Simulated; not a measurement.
# BCH5, PBE: a self-consistent calculation at fixed positions

Program: an electronic-structure code (development build), plane waves with its own PAW datasets. The system is an isolated atom, molecule or cluster in a periodic box.

## Input

Lengths are in Å, energies in eV and positions fractional. Keys for the starting density, mixing and convergence are left out.

```yaml
crystal:
  lattice:
    - [13.378356, 0.0, 0.0]
    - [0.0, 14.416651, 0.0]
    - [0.0, 0.0, 14.576962]
  atoms:
    - { symbol: B, position: [0.528188268, 0.460381613, 0.479379912] }
    - { symbol: C, position: [0.493418636, 0.557460331, 0.52979929] }
    - { symbol: H, position: [0.520124307, 0.458663616, 0.398422221] }
    - { symbol: H, position: [0.565881974, 0.402852597, 0.514651365] }
    - { symbol: H, position: [0.469316498, 0.531763266, 0.601577779] }
    - { symbol: H, position: [0.550800529, 0.597147403, 0.546467463] }
    - { symbol: H, position: [0.434118026, 0.585260882, 0.492498195] }
kpoints:
  mp_grid: { grid: [1, 1, 1], shift: [0.0, 0.0, 0.0] }
magnetization:
  spin_polarized: false
scf:
  occupations: { method: fermi_dirac, width: 0.0256 }
  lower_state_search: "off"
hamiltonian:
  pseudopotentials: { kind: paw }
  xc: pbe
basis:
  ecutwfc: 420
```

## Result

- Free energy: -485.6722 eV per cell, -69.3817 eV per atom (its zero depends on the PAW datasets)
- Energy extrapolated to zero smearing: -485.6722 eV per cell
- Valence electrons: 12
- k-points at the start of the run: 1
- Spin: not polarised

Electrons near each atom are the smooth valence density's integral over a sphere (radii in Å: B 1.15, C 1.06, H 0.66). The spheres may overlap, only waves up to 11 Å⁻¹ are summed, and the values aren't ionic charges.

| Atom | Electrons |
|---|---|
| B 1 | 3.28 |
| C 2 | 4.63 |
| H 3 | 0.81 |
| H 4 | 0.88 |
| H 5 | 0.79 |
| H 6 | 0.99 |
| H 7 | 0.93 |

Long-wave Fourier components of the smooth valence density, as its integral over the cell times exp(-iG·r), in electrons:

| h k l | d, Å | Re | Im |
|---|---|---|---|
| 0 0 1 | 14.577 | -11.2 | 0.65 |
| 0 1 0 | 14.417 | -10.8 | 1.09 |
| 1 0 0 | 13.378 | -11.4 | 0.60 |
| 0 1 1 | 10.250 | 9.36 | -1.61 |
| 0 1 -1 | 10.250 | 10.8 | -0.50 |
| 1 0 1 | 9.857 | 10.8 | -1.20 |
| 1 0 -1 | 9.857 | 10.5 | 0.04 |
| 1 1 0 | 9.806 | 10.8 | -1.57 |
| 1 -1 0 | 9.806 | 9.76 | 0.56 |
| 1 1 1 | 8.137 | -9.54 | 2.02 |
| 1 1 -1 | 8.137 | -10.6 | 1.02 |
| 1 -1 1 | 8.137 | -9.88 | 0.02 |
| 1 -1 -1 | 8.137 | -8.23 | -1.11 |
| 0 0 2 | 7.288 | 9.04 | -1.24 |

This state isn't known to be the ground state.
